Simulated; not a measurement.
# ZrB2, r2SCAN: a self-consistent calculation at fixed positions

Program: an electronic-structure code (development build), plane waves with its own PAW datasets. The cell is a known structure type with other elements put in, at an estimated volume. It was generated, and needn't be a real material.

## Input

Lengths are in Å, energies in eV and positions fractional. Keys for the starting density, mixing and convergence are left out.

```yaml
crystal:
  lattice:
    - [3.085728, 0.0, 0.0]
    - [-1.542864, 2.672319, 0.0]
    - [0.0, 0.0, 3.419851]
  atoms:
    - { symbol: Zr, position: [0.0, 0.0, 0.0] }
    - { symbol: B, position: [0.3333, 0.6667, 0.5] }
    - { symbol: B, position: [0.6666, 0.3333, 0.5] }
kpoints:
  mp_grid: { grid: [7, 7, 5], shift: [0.0, 0.0, 0.0] }
magnetization:
  spin_polarized: false
scf:
  occupations: { method: cold, width: 0.0277 }
  lower_state_search: "off"
hamiltonian:
  pseudopotentials: { kind: paw }
  xc: r2scan
basis:
  ecutwfc: 500
```

## Result

- Free energy: -4511.0946 eV per cell, -1503.6982 eV per atom (its zero depends on the PAW datasets)
- Energy extrapolated to zero smearing: -4511.0945 eV per cell
- Valence electrons: 18
- k-points at the start of the run: 48
- Spin: not polarised

Electrons near each atom are the smooth valence density's integral over a sphere (radii in Å: Zr 1.40, B 1.15). The spheres may overlap, only waves up to 11 Å⁻¹ are summed, and the values aren't ionic charges.

| Atom | Electrons |
|---|---|
| Zr 1 | 10.58 |
| B 2 | 3.45 |
| B 3 | 3.45 |

Long-wave Fourier components of the smooth valence density, as its integral over the cell times exp(-iG·r), in electrons:

| h k l | d, Å | Re | Im |
|---|---|---|---|
| 0 0 1 | 3.420 | 3.53 | 0.00 |
| 0 1 0 | 2.672 | 3.91 | 0.00 |
| 1 0 0 | 2.672 | 3.91 | 0.00 |
| 1 -1 0 | 2.672 | 3.91 | 0.00 |
| 0 1 1 | 2.106 | 4.13 | 0.00 |
| 0 1 -1 | 2.106 | 4.13 | 0.00 |
| 1 0 1 | 2.106 | 4.13 | 0.00 |
| 1 0 -1 | 2.106 | 4.13 | 0.00 |
| 1 -1 1 | 2.106 | 4.13 | 0.00 |
| 1 -1 -1 | 2.106 | 4.13 | 0.00 |
| 0 0 2 | 1.710 | 2.62 | 0.00 |
| 1 1 0 | 1.543 | 1.68 | 0.00 |
| 1 -2 0 | 1.543 | 1.68 | 0.00 |
| 2 -1 0 | 1.543 | 1.68 | 0.00 |

This state isn't known to be the ground state.
